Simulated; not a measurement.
# Te4CdAl2, r2SCAN: a self-consistent calculation at fixed positions

Program: an electronic-structure code (development build), plane waves with its own PAW datasets. The cell is strained, with displaced atoms. It was generated, and needn't be a real material.

## Input

Lengths are in Å, energies in eV and positions fractional. Keys for the starting density, mixing and convergence are left out.

```yaml
crystal:
  lattice:
    - [-0.085803, 6.059083, 0.015773]
    - [6.070049, -0.085803, 0.014841]
    - [2.977049, 2.970619, -6.095201]
  atoms:
    - { symbol: Te, position: [0.347068, 0.382988, 0.733272] }
    - { symbol: Te, position: [0.582076, 0.106415, 0.296254] }
    - { symbol: Te, position: [0.905145, 0.86723, 0.73906] }
    - { symbol: Te, position: [0.137831, 0.58478, 0.248768] }
    - { symbol: Cd, position: [0.007321, 0.01345, 0.020004] }
    - { symbol: Al, position: [0.746947, 0.229711, 0.538126] }
    - { symbol: Al, position: [0.517621, 0.496759, 0.989789] }
kpoints:
  mp_grid: { grid: [4, 4, 3], shift: [0.5, 0.5, 0.5] }
magnetization:
  spin_polarized: false
scf:
  occupations: { method: cold, width: 0.0406 }
  lower_state_search: "off"
hamiltonian:
  pseudopotentials: { kind: paw }
  xc: r2scan
basis:
  ecutwfc: 500
```

## Result

- Free energy: -37331.5495 eV per cell, -5333.0785 eV per atom (its zero depends on the PAW datasets)
- Energy extrapolated to zero smearing: -37331.5495 eV per cell
- Valence electrons: 90
- k-points at the start of the run: 24
- Spin: not polarised

Electrons near each atom are the smooth valence density's integral over a sphere (radii in Å: Te 1.40, Cd 1.40, Al 1.40). The spheres may overlap, only waves up to 11 Å⁻¹ are summed, and the values aren't ionic charges.

| Atom | Electrons |
|---|---|
| Te 1 | 14.24 |
| Te 2 | 14.18 |
| Te 3 | 14.22 |
| Te 4 | 14.25 |
| Cd 5 | 18.85 |
| Al 6 | 2.01 |
| Al 7 | 1.95 |

Long-wave Fourier components of the smooth valence density, as the integral over the cell of the density times exp(-iG·r), in electrons:

| h k l | d, Å | Re | Im |
|---|---|---|---|
| 0 0 1 | 6.110 | 11.5 | -1.32 |
| 0 1 0 | 5.446 | 13.9 | -3.69 |
| 1 0 0 | 5.439 | 16.1 | -5.98 |
| 0 1 1 | 5.424 | 10.7 | 1.14 |
| 1 0 1 | 5.416 | 18.0 | 0.02 |
| 1 -1 0 | 4.349 | 16.3 | 2.60 |
| 1 1 1 | 4.228 | 15.5 | -2.61 |
| 1 -1 -1 | 3.543 | 15.3 | -38.4 |
| 1 -1 1 | 3.543 | 19.6 | 40.1 |
| 1 1 0 | 3.488 | 10.5 | 39.5 |
| 1 1 2 | 3.465 | 18.4 | -46.9 |
| 0 1 -1 | 3.390 | 13.1 | 2.73 |
| 1 0 -1 | 3.389 | 17.0 | -4.91 |
| 0 1 2 | 3.374 | 18.7 | -0.84 |

This state isn't known to be the ground state.
